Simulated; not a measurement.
# Tl3Se3As, a composed functional: a self-consistent calculation at fixed positions

Program: an electronic-structure code (development build), plane waves with its own PAW datasets. The cell is disordered. It was generated, and needn't be a real material.

## Input

Lengths are in Å, energies in eV and positions fractional. Keys for the starting density, mixing and convergence are left out.

```yaml
crystal:
  lattice:
    - [5.274325, 0.77916, -0.352497]
    - [-0.259007, 6.391615, -0.115625]
    - [-0.255503, -0.26942, 6.706822]
  atoms:
    - { symbol: Tl, position: [0.547123, 0.757904, 0.356779] }
    - { symbol: Tl, position: [0.988888, 0.894641, 0.069379] }
    - { symbol: Tl, position: [0.960605, 0.091916, 0.587824] }
    - { symbol: Se, position: [0.416886, 0.282968, 0.414181] }
    - { symbol: Se, position: [0.735086, 0.491836, 0.854761] }
    - { symbol: Se, position: [0.293193, 0.278089, 0.969708] }
    - { symbol: As, position: [0.192771, 0.629392, 0.682715] }
kpoints:
  mp_grid: { grid: [4, 3, 3], shift: [0.0, 0.0, 0.0] }
magnetization:
  spin_polarized: false
scf:
  occupations: { method: fermi_dirac }
  lower_state_search: "off"
hamiltonian:
  pseudopotentials: { kind: paw }
  xc: { exchange: { b88: 0.14, slater: 0.86 }, correlation: pbe }
basis:
  ecutwfc: 420
```

## Result

- Free energy: -54179.6186 eV per cell, -7739.9455 eV per atom (its zero depends on the PAW datasets)
- Energy extrapolated to zero smearing: -54179.5370 eV per cell
- Valence electrons: 102
- k-points at the start of the run: 19
- Spin: not polarised

Electrons near each atom are the smooth valence density's integral over a sphere (radii in Å: Tl 1.40, Se 1.40, As 1.40). The spheres may overlap, only waves up to 11 Å⁻¹ are summed, and the values aren't ionic charges.

| Atom | Electrons |
|---|---|
| Tl 1 | 11.12 |
| Tl 2 | 11.14 |
| Tl 3 | 11.17 |
| Se 4 | 14.65 |
| Se 5 | 14.61 |
| Se 6 | 14.61 |
| As 7 | 13.55 |

Long-wave Fourier components of the smooth valence density, as the integral over the cell of the density times exp(-iG·r), in electrons:

| h k l | d, Å | Re | Im |
|---|---|---|---|
| 0 0 1 | 6.670 | -1.16 | 11.6 |
| 0 1 0 | 6.355 | -10.8 | -7.73 |
| 1 0 0 | 5.284 | -2.15 | -12.3 |
| 0 1 -1 | 4.709 | -5.89 | 14.8 |
| 0 1 1 | 4.500 | -4.06 | -18.3 |
| 1 0 -1 | 4.369 | 9.79 | -13.0 |
| 1 1 0 | 4.282 | 3.82 | 10.3 |
| 1 0 1 | 3.947 | 9.72 | 17.7 |
| 1 -1 0 | 3.874 | 25.7 | -8.62 |
| 1 1 -1 | 3.808 | -10.9 | -13.7 |
| 1 1 1 | 3.429 | -4.68 | 4.80 |
| 1 -1 -1 | 3.423 | 6.95 | -4.03 |
| 0 0 2 | 3.335 | 12.8 | 12.5 |
| 1 -1 1 | 3.281 | 11.3 | -27.0 |

This state isn't known to be the ground state.
